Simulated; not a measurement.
# BiKO6H6, r2SCAN: a self-consistent calculation at fixed positions

Program: an electronic-structure code (development build), plane waves with its own PAW datasets. The cell is a known structure type with other elements put in, then strained and with its atoms displaced. It was generated, and needn't be a real material.

## Input

Lengths are in Å, energies in eV and positions fractional. Keys for the starting density, mixing and convergence are left out.

```yaml
crystal:
  lattice:
    - [3.934844, 2.289888, 2.280694]
    - [-3.937736, 2.281025, 2.294554]
    - [-0.009121, -4.552129, 2.268854]
  atoms:
    - { symbol: Bi, position: [0.996148, 0.003114, 0.004318] }
    - { symbol: K, position: [0.50461, 0.504423, 0.489646] }
    - { symbol: O, position: [0.270595, 0.915423, 0.279553] }
    - { symbol: O, position: [0.26538, 0.288135, 0.899026] }
    - { symbol: O, position: [0.883867, 0.26117, 0.235335] }
    - { symbol: O, position: [0.726813, 0.083147, 0.719126] }
    - { symbol: O, position: [0.083445, 0.719064, 0.71108] }
    - { symbol: O, position: [0.706533, 0.702442, 0.084837] }
    - { symbol: H, position: [0.635332, 0.349202, 0.97383] }
    - { symbol: H, position: [0.999114, 0.647166, 0.358978] }
    - { symbol: H, position: [0.380842, 0.0231, 0.67512] }
    - { symbol: H, position: [0.350173, 0.64735, 0.996346] }
    - { symbol: H, position: [0.98574, 0.349155, 0.679129] }
    - { symbol: H, position: [0.674671, 0.990216, 0.325587] }
kpoints:
  mp_grid: { grid: [4, 4, 4], shift: [0.0, 0.0, 0.5] }
magnetization:
  spin_polarized: false
scf:
  occupations: { method: gaussian, width: 0.0467 }
  lower_state_search: "off"
hamiltonian:
  pseudopotentials: { kind: paw }
  xc: r2scan
basis:
  ecutwfc: 500
```

## Result

- Free energy: -17443.8436 eV per cell, -1245.9888 eV per atom (its zero depends on the PAW datasets)
- Energy extrapolated to zero smearing: -17443.8436 eV per cell
- Valence electrons: 66
- k-points at the start of the run: 32
- Spin: not polarised

Electrons near each atom are the smooth valence density's integral over a sphere (radii in Å: Bi 1.40, K 1.40, O 0.95, H 0.66). The spheres may overlap, only waves up to 11 Å⁻¹ are summed, and the values aren't ionic charges.

| Atom | Electrons |
|---|---|
| Bi 1 | 13.92 |
| K 2 | 7.89 |
| O 3 | 5.65 |
| O 4 | 5.63 |
| O 5 | 5.75 |
| O 6 | 5.67 |
| O 7 | 5.60 |
| O 8 | 5.61 |
| H 9 | 0.36 |
| H 10 | 0.35 |
| H 11 | 0.35 |
| H 12 | 0.36 |
| H 13 | 0.36 |
| H 14 | 0.35 |

Long-wave Fourier components of the smooth valence density, as its integral over the cell times exp(-iG·r), in electrons:

| h k l | d, Å | Re | Im |
|---|---|---|---|
| 0 1 0 | 4.844 | 9.01 | -0.21 |
| 1 0 0 | 4.833 | 9.16 | 1.33 |
| 0 0 1 | 4.824 | 10.4 | -0.26 |
| 1 0 -1 | 3.949 | 10.6 | 0.15 |
| 0 1 -1 | 3.941 | 9.77 | -1.35 |
| 1 -1 0 | 3.936 | 11.0 | 0.74 |
| 1 1 0 | 3.067 | 12.5 | -0.33 |
| 1 1 -1 | 3.065 | 13.8 | 0.61 |
| 0 1 1 | 3.060 | 10.3 | -2.14 |
| 1 -1 -1 | 3.056 | 12.9 | 1.93 |
| 1 0 1 | 3.051 | 12.2 | 1.62 |
| 1 -1 1 | 3.044 | 11.2 | 1.92 |
| 0 2 0 | 2.422 | 0.28 | -1.78 |
| 2 0 -1 | 2.419 | -10.0 | -0.16 |

This state isn't known to be the ground state.
